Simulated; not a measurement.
# TbRh3B, HSE06: a self-consistent calculation at fixed positions

Program: an electronic-structure code (development build), plane waves with its own PAW datasets. The cell is a known structure type with other elements put in, at an estimated volume. It was generated, and needn't be a real material.

## Input

Lengths are in Å, energies in eV and positions fractional. Keys for the starting density, mixing and convergence are left out.

```yaml
crystal:
  lattice:
    - [4.166325, 0.0, 0.0]
    - [0.0, 4.166325, 0.0]
    - [0.0, 0.0, 4.166325]
  atoms:
    - { symbol: Tb, position: [0.0, 0.0, 0.0] }
    - { symbol: Rh, position: [0.0, 0.5, 0.5] }
    - { symbol: Rh, position: [0.5, 0.0, 0.5] }
    - { symbol: Rh, position: [0.5, 0.5, 0.0] }
    - { symbol: B, position: [0.5, 0.5, 0.5] }
kpoints:
  mp_grid: { grid: [3, 3, 3], shift: [0, 0, 0] }
magnetization:
  spin_polarized: false
scf:
  occupations: { method: fermi_dirac, width: 0.0213 }
hamiltonian:
  pseudopotentials: { kind: paw }
  xc: hse06
basis:
  ecutwfc: 420
```

## Result

The hybrid ran on the mesh above. Its free energy and density were then corrected to a 4×4×4 mesh, by adding the change that a PBE run showed between the two meshes.

- Free energy: -29313.3593 eV per cell, -5862.6719 eV per atom (its zero depends on the PAW datasets)
- Valence electrons: 73
- Spin: not polarised

Electrons near each atom are the smooth valence density's integral over a sphere (radii in Å: Tb 1.40, Rh 1.40, B 1.15). The spheres may overlap, only waves up to 11 Å⁻¹ are summed, and the values aren't ionic charges.

| Atom | Electrons |
|---|---|
| Tb 1 | 16.82 |
| Rh 2 | 16.54 |
| Rh 3 | 16.54 |
| Rh 4 | 16.54 |
| B 5 | 3.46 |

Long-wave Fourier components of the smooth valence density, as its integral over the cell times exp(-iG·r), in electrons:

| h k l | d, Å | Re | Im |
|---|---|---|---|
| 0 0 1 | 4.166 | -1.04 | 0.00 |
| 0 1 0 | 4.166 | -1.04 | 0.00 |
| 1 0 0 | 4.166 | -1.04 | 0.00 |
| 0 1 1 | 2.946 | 2.03 | 0.00 |
| 0 1 -1 | 2.946 | 2.03 | 0.00 |
| 1 0 1 | 2.946 | 2.03 | 0.00 |
| 1 0 -1 | 2.946 | 2.03 | 0.00 |
| 1 1 0 | 2.946 | 2.03 | 0.00 |
| 1 -1 0 | 2.946 | 2.03 | 0.00 |
| 1 1 1 | 2.405 | 34.2 | 0.00 |
| 1 1 -1 | 2.405 | 34.2 | 0.00 |
| 1 -1 1 | 2.405 | 34.2 | 0.00 |
| 1 -1 -1 | 2.405 | 34.2 | 0.00 |
| 0 0 2 | 2.083 | 29.7 | 0.00 |

This state isn't known to be the ground state.
